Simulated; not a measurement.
# O2TmRb, PBE: a self-consistent calculation at fixed positions

Program: an electronic-structure code (development build), plane waves with its own PAW datasets. The cell is strained, with displaced atoms. It was generated, and needn't be a real material.

## Input

Lengths are in Å, energies in eV and positions fractional. Keys for the starting density, mixing and convergence are left out.

```yaml
crystal:
  lattice:
    - [1.662477, 2.969593, -0.039979]
    - [-1.716789, 3.000951, -0.037795]
    - [0.013999, -2.074592, 6.273364]
  atoms:
    - { symbol: O, position: [0.246132, 0.200233, 0.659382] }
    - { symbol: O, position: [0.821096, 0.74828, 0.336799] }
    - { symbol: Tm, position: [0.539915, 0.481033, 0.486393] }
    - { symbol: Rb, position: [0.998167, 0.015085, 0.026445] }
kpoints:
  mp_grid: { grid: [6, 6, 3], shift: [0.5, 0.0, 0.0] }
magnetization:
  spin_polarized: false
scf:
  occupations: { method: fermi_dirac }
  lower_state_search: "off"
hamiltonian:
  pseudopotentials: { kind: paw }
  xc: pbe
basis:
  ecutwfc: 420
```

## Result

- Free energy: -17317.4541 eV per cell, -4329.3635 eV per atom (its zero depends on the PAW datasets)
- Energy extrapolated to zero smearing: -17317.2586 eV per cell
- Valence electrons: 44
- k-points at the start of the run: 54
- Spin: not polarised

Electrons near each atom are the smooth valence density's integral over a sphere (radii in Å: O 0.95, Tm 1.40, Rb 1.40). The spheres may overlap, only waves up to 11 Å⁻¹ are summed, and the values aren't ionic charges.

| Atom | Electrons |
|---|---|
| O 1 | 5.66 |
| O 2 | 5.75 |
| Tm 3 | 21.24 |
| Rb 4 | 7.54 |

Long-wave Fourier components of the smooth valence density, as the integral over the cell of the density times exp(-iG·r), in electrons:

| h k l | d, Å | Re | Im |
|---|---|---|---|
| 0 0 1 | 6.246 | -19.5 | -2.99 |
| 0 0 2 | 3.123 | 15.8 | 1.25 |
| 1 1 -1 | 2.959 | -9.57 | 3.58 |
| 0 1 0 | 2.922 | -10.0 | -1.98 |
| 1 0 0 | 2.876 | -8.84 | 3.43 |
| 0 1 -1 | 2.835 | 11.0 | -0.43 |
| 1 1 0 | 2.822 | 10.7 | -1.89 |
| 1 0 -1 | 2.797 | 9.88 | -2.48 |
| 1 1 -2 | 2.548 | 22.8 | -3.86 |
| 0 1 1 | 2.491 | 22.6 | 3.08 |
| 1 0 1 | 2.461 | 22.1 | -3.82 |
| 0 1 -2 | 2.338 | -4.63 | 2.15 |
| 1 0 -2 | 2.318 | -4.07 | 5.00 |
| 1 1 1 | 2.305 | -4.70 | -0.26 |

This state isn't known to be the ground state. Spin polarisation was switched off, and a magnetic state may lie much lower.
